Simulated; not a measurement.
# Ti2Na2S4, r2SCAN +U: a self-consistent calculation at fixed positions

Program: an electronic-structure code (development build), plane waves with its own PAW datasets. The cell is strained, with displaced atoms. It was generated, and needn't be a real material. It carries a charge of -2 e.

## Input

Lengths are in Å, energies in eV and positions fractional. Keys for the starting density, mixing and convergence are left out.

```yaml
crystal:
  lattice:
    - [5.107406, 2.945684, -0.023455]
    - [-1.71298, 2.963891, 0.022866]
    - [-1.753524, 1.016764, 6.778034]
  atoms:
    - { symbol: Ti, position: [0.989635, 0.966383, 0.022183] }
    - { symbol: Ti, position: [0.495875, 0.531474, 0.979282] }
    - { symbol: Na, position: [0.256791, 0.262834, 0.480938] }
    - { symbol: Na, position: [0.73679, 0.734417, 0.481729] }
    - { symbol: S, position: [0.135463, 0.591128, 0.806718] }
    - { symbol: S, position: [0.623336, 0.09257, 0.832777] }
    - { symbol: S, position: [0.343297, 0.912476, 0.232352] }
    - { symbol: S, position: [0.853298, 0.444681, 0.159557] }
kpoints:
  mp_grid: { grid: [3, 5, 3], shift: [0.0, 0.0, 0.5] }
magnetization:
  spin_polarized: true
scf:
  occupations: { method: fermi_dirac }
hamiltonian:
  pseudopotentials: { kind: paw }
  xc: r2scan
  hubbard: { projectors: atomic, sites: [{ species: Ti, l: d, u_eff: 2.45 }] }
total_charge: -2
basis:
  ecutwfc: 500
```

## Result

- Free energy: -11593.1078 eV per cell, -1449.1385 eV per atom (its zero depends on the PAW datasets)
- Energy extrapolated to zero smearing: -11593.0995 eV per cell
- Valence electrons: 68
- k-points at the start of the run: 23
- Spin: collinear
- Total spin moment of the cell: about 0.0 μB

Electrons near each atom are the smooth valence density's integral over a sphere (radii in Å: Ti 1.40, Na 1.40, S 1.32). The spheres may overlap, only waves up to 11 Å⁻¹ are summed, and the values aren't ionic charges. The spin moments are the program's own, from other spheres that don't overlap.

| Atom | Electrons | Spin moment, μB |
|---|---|---|
| Ti 1 | 11.94 | 1.00 |
| Ti 2 | 11.89 | -1.07 |
| Na 3 | 8.53 | 0.00 |
| Na 4 | 8.38 | -0.01 |
| S 5 | 5.71 | 0.01 |
| S 6 | 5.95 | 0.01 |
| S 7 | 5.70 | 0.01 |
| S 8 | 6.06 | 0.01 |

Long-wave Fourier components of the smooth valence density, as the integral over the cell of the density times exp(-iG·r), in electrons:

| h k l | d, Å | Re | Im |
|---|---|---|---|
| 0 0 1 | 6.762 | 12.6 | -2.20 |
| 1 0 0 | 5.828 | -1.09 | -0.11 |
| 1 0 -1 | 4.788 | 1.79 | 4.62 |
| 1 0 1 | 4.117 | 1.25 | -0.03 |
| 0 0 2 | 3.381 | 20.1 | 4.42 |
| 0 1 1 | 3.329 | 0.88 | 0.25 |
| 0 1 0 | 3.308 | -1.60 | 3.82 |
| 1 0 -2 | 3.138 | -1.95 | 8.52 |
| 1 -1 -1 | 2.937 | 1.37 | 1.99 |
| 1 1 0 | 2.925 | -0.59 | 0.36 |
| 2 0 0 | 2.914 | -0.53 | 0.53 |
| 1 1 1 | 2.847 | 17.2 | 3.00 |
| 2 0 -1 | 2.837 | 17.4 | -1.53 |
| 1 -1 0 | 2.831 | 17.8 | -0.54 |

This state isn't known to be the ground state.
